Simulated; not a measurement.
# F6KTl2Mo, r2SCAN: a self-consistent calculation at fixed positions

Program: an electronic-structure code (development build), plane waves with its own PAW datasets. The cell is strained, with displaced atoms. It was generated, and needn't be a real material.

## Input

Lengths are in Å, energies in eV and positions fractional. Keys for the starting density, mixing and convergence are left out.

```yaml
crystal:
  lattice:
    - [-0.090087, 4.452892, 4.573905]
    - [4.41147, 0.047056, 4.436762]
    - [4.604824, 4.509102, -0.146298]
  atoms:
    - { symbol: F, position: [0.781131, 0.226561, 0.230785] }
    - { symbol: F, position: [0.212204, 0.768425, 0.227674] }
    - { symbol: F, position: [0.211943, 0.769985, 0.768818] }
    - { symbol: F, position: [0.771806, 0.231633, 0.760172] }
    - { symbol: F, position: [0.211926, 0.227339, 0.78374] }
    - { symbol: F, position: [0.780955, 0.737427, 0.237708] }
    - { symbol: K, position: [0.519758, 0.509169, 0.490937] }
    - { symbol: Tl, position: [0.249987, 0.243742, 0.266015] }
    - { symbol: Tl, position: [0.765889, 0.731899, 0.762217] }
    - { symbol: Mo, position: [0.991279, 0.01536, 0.007739] }
kpoints:
  mp_grid: { grid: [4, 4, 4], shift: [0.0, 0.0, 0.0] }
magnetization:
  spin_polarized: false
scf:
  occupations: { method: fermi_dirac }
  lower_state_search: "off"
hamiltonian:
  pseudopotentials: { kind: paw }
  xc: r2scan
basis:
  ecutwfc: 500
```

## Result

- Free energy: -34290.2702 eV per cell, -3429.0270 eV per atom (its zero depends on the PAW datasets)
- Energy extrapolated to zero smearing: -34290.0677 eV per cell
- Valence electrons: 91
- k-points at the start of the run: 36
- Spin: not polarised

Electrons near each atom are the smooth valence density's integral over a sphere (radii in Å: F 0.96, K 1.40, Tl 1.40, Mo 1.40). The spheres may overlap, only waves up to 11 Å⁻¹ are summed, and the values aren't ionic charges.

| Atom | Electrons |
|---|---|
| F 1 | 6.74 |
| F 2 | 6.74 |
| F 3 | 6.70 |
| F 4 | 6.73 |
| F 5 | 6.73 |
| F 6 | 6.71 |
| K 7 | 8.00 |
| Tl 8 | 11.07 |
| Tl 9 | 11.07 |
| Mo 10 | 12.75 |

Long-wave Fourier components of the smooth valence density, as its integral over the cell times exp(-iG·r), in electrons:

| h k l | d, Å | Re | Im |
|---|---|---|---|
| 0 0 1 | 5.378 | 8.47 | -0.96 |
| 1 0 0 | 5.289 | 13.0 | 1.71 |
| 1 1 1 | 5.157 | 7.92 | 0.32 |
| 0 1 0 | 5.085 | 6.70 | -0.57 |
| 1 1 0 | 4.572 | 11.2 | -2.74 |
| 0 1 1 | 4.546 | 11.1 | -0.38 |
| 1 0 1 | 4.457 | 11.6 | 0.84 |
| 1 0 -1 | 3.328 | 18.8 | -0.59 |
| 1 1 2 | 3.219 | 17.4 | -5.51 |
| 0 1 -1 | 3.193 | 17.2 | -0.04 |
| 2 1 1 | 3.190 | 17.7 | -5.01 |
| 1 -1 0 | 3.147 | 17.2 | -2.62 |
| 1 2 1 | 3.128 | 16.5 | -3.68 |
| 1 1 -1 | 2.804 | 1.24 | 0.42 |

This state isn't known to be the ground state.
